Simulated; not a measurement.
# Bi2Sm2Br2S4, PBE: a self-consistent calculation at fixed positions

Program: an electronic-structure code (development build), plane waves with its own PAW datasets. The cell is a known structure type with other elements put in, then strained and with its atoms displaced. It was generated, and needn't be a real material.

## Input

Lengths are in Å, energies in eV and positions fractional. Keys for the starting density, mixing and convergence are left out.

```yaml
crystal:
  lattice:
    - [0.015068, 4.004582, -0.013399]
    - [6.482371, -1.977921, -0.006241]
    - [0.19812, 0.032675, -9.392458]
  atoms:
    - { symbol: Bi, position: [0.257992, 0.563621, 0.294254] }
    - { symbol: Bi, position: [0.719697, 0.450551, 0.709592] }
    - { symbol: Sm, position: [0.000118, 0.997074, 0.516026] }
    - { symbol: Sm, position: [0.966201, 0.006187, 0.002968] }
    - { symbol: Br, position: [0.646294, 0.301486, 0.062455] }
    - { symbol: Br, position: [0.358403, 0.727838, 0.928823] }
    - { symbol: S, position: [0.917865, 0.821959, 0.239775] }
    - { symbol: S, position: [0.064351, 0.164214, 0.75277] }
    - { symbol: S, position: [0.379329, 0.721336, 0.540561] }
    - { symbol: S, position: [0.603064, 0.28783, 0.436258] }
kpoints:
  mp_grid: { grid: [5, 3, 2], shift: [0.5, 0.5, 0.5] }
magnetization:
  spin_polarized: false
scf:
  occupations: { method: fermi_dirac }
  lower_state_search: "off"
hamiltonian:
  pseudopotentials: { kind: paw }
  xc: pbe
basis:
  ecutwfc: 420
```

## Result

- Free energy: -50457.8338 eV per cell, -5045.7834 eV per atom (its zero depends on the PAW datasets)
- Energy extrapolated to zero smearing: -50457.0326 eV per cell
- Valence electrons: 100
- k-points at the start of the run: 15
- Spin: not polarised

Electrons near each atom are the smooth valence density's integral over a sphere (radii in Å: Bi 1.40, Sm 1.40, Br 1.40, S 1.32). The spheres may overlap, only waves up to 11 Å⁻¹ are summed, and the values aren't ionic charges.

| Atom | Electrons |
|---|---|
| Bi 1 | 12.73 |
| Bi 2 | 12.63 |
| Sm 3 | 13.87 |
| Sm 4 | 13.94 |
| Br 5 | 6.16 |
| Br 6 | 6.17 |
| S 7 | 5.50 |
| S 8 | 5.52 |
| S 9 | 5.43 |
| S 10 | 5.31 |

Long-wave Fourier components of the smooth valence density, as its integral over the cell times exp(-iG·r), in electrons:

| h k l | d, Å | Re | Im |
|---|---|---|---|
| 0 0 1 | 9.392 | -5.53 | 0.87 |
| 0 1 0 | 6.488 | 3.59 | 1.29 |
| 0 1 1 | 5.397 | 14.7 | 0.51 |
| 0 1 -1 | 5.282 | -3.33 | -2.57 |
| 0 0 2 | 4.696 | 9.36 | -1.44 |
| 0 1 2 | 3.846 | 26.4 | -3.20 |
| 1 0 0 | 3.834 | 14.6 | 2.23 |
| 1 -1 0 | 3.818 | 13.9 | 1.30 |
| 0 1 -2 | 3.763 | 34.7 | 2.18 |
| 1 0 1 | 3.567 | -9.39 | 3.06 |
| 1 -1 -1 | 3.538 | -8.98 | -0.24 |
| 1 -1 1 | 3.537 | 8.80 | 4.77 |
| 1 0 -1 | 3.534 | 11.9 | 2.89 |
| 0 2 0 | 3.244 | 16.9 | -0.38 |

This state isn't known to be the ground state.
